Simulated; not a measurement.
# Sn2H7, a composed functional: a self-consistent calculation at fixed positions

Program: an electronic-structure code (development build), plane waves with its own PAW datasets. The cell is a crystal's, with a point defect. It was generated, and needn't be a real material.

## Input

Lengths are in Å, energies in eV and positions fractional. Keys for the starting density, mixing and convergence are left out.

```yaml
crystal:
  lattice:
    - [-0.104158, 4.696378, -0.010327]
    - [4.60861, -2.449821, -0.050893]
    - [-0.112901, 2.369043, -7.869469]
  atoms:
    - { symbol: Sn, position: [0.90967, 0.723607, 0.746192] }
    - { symbol: Sn, position: [0.116885, 0.288352, 0.251148] }
    - { symbol: H, position: [0.909967, 0.459428, 0.803086] }
    - { symbol: H, position: [0.29354, 0.025601, 0.703087] }
    - { symbol: H, position: [0.022111, 0.538384, 0.191815] }
    - { symbol: H, position: [0.757187, 0.637005, 0.558647] }
    - { symbol: H, position: [0.644642, 0.824691, 0.952568] }
    - { symbol: H, position: [0.250413, 0.347661, 0.426167] }
    - { symbol: H, position: [0.356658, 0.154139, 0.0602] }
kpoints:
  mp_grid: { grid: [5, 4, 3], shift: [0.5, 0.5, 0.5] }
magnetization:
  spin_polarized: false
scf:
  occupations: { method: fermi_dirac, width: 0.0337 }
  lower_state_search: "off"
hamiltonian:
  pseudopotentials: { kind: paw }
  xc:
    exchange: { pbe: { weight: 1.0, kappa: 0.632, mu: 0.2077 } }
    correlation: lda
basis:
  ecutwfc: 420
```

## Result

- Free energy: -12245.2846 eV per cell, -1360.5872 eV per atom (its zero depends on the PAW datasets)
- Energy extrapolated to zero smearing: -12245.2814 eV per cell
- Valence electrons: 35
- k-points at the start of the run: 30
- Spin: not polarised

Electrons near each atom are the smooth valence density's integral over a sphere (radii in Å: Sn 1.40, H 0.66). The spheres may overlap, only waves up to 11 Å⁻¹ are summed, and the values aren't ionic charges.

| Atom | Electrons |
|---|---|
| Sn 1 | 12.59 |
| Sn 2 | 12.34 |
| H 3 | 0.78 |
| H 4 | 0.68 |
| H 5 | 0.65 |
| H 6 | 0.64 |
| H 7 | 0.59 |
| H 8 | 0.68 |
| H 9 | 0.59 |

Long-wave Fourier components of the smooth valence density, as its integral over the cell times exp(-iG·r), in electrons:

| h k l | d, Å | Re | Im |
|---|---|---|---|
| 0 0 1 | 7.864 | 0.08 | 0.76 |
| 0 1 0 | 4.553 | -5.21 | 0.05 |
| 1 -1 1 | 4.105 | 17.8 | -0.57 |
| 1 -1 0 | 4.099 | 8.91 | -1.71 |
| 1 0 1 | 3.972 | -13.5 | 0.98 |
| 1 0 0 | 3.959 | 16.0 | -1.70 |
| 0 1 1 | 3.949 | -18.8 | 1.37 |
| 0 1 -1 | 3.933 | 20.7 | -1.47 |
| 0 0 2 | 3.932 | -19.3 | -0.81 |
| 1 -1 2 | 3.305 | -7.59 | 1.29 |
| 1 -1 -1 | 3.297 | -17.7 | 1.19 |
| 1 0 2 | 3.239 | -15.4 | 1.47 |
| 1 0 -1 | 3.218 | 10.6 | -0.41 |
| 0 1 2 | 2.983 | 4.36 | -0.33 |

This state isn't known to be the ground state.
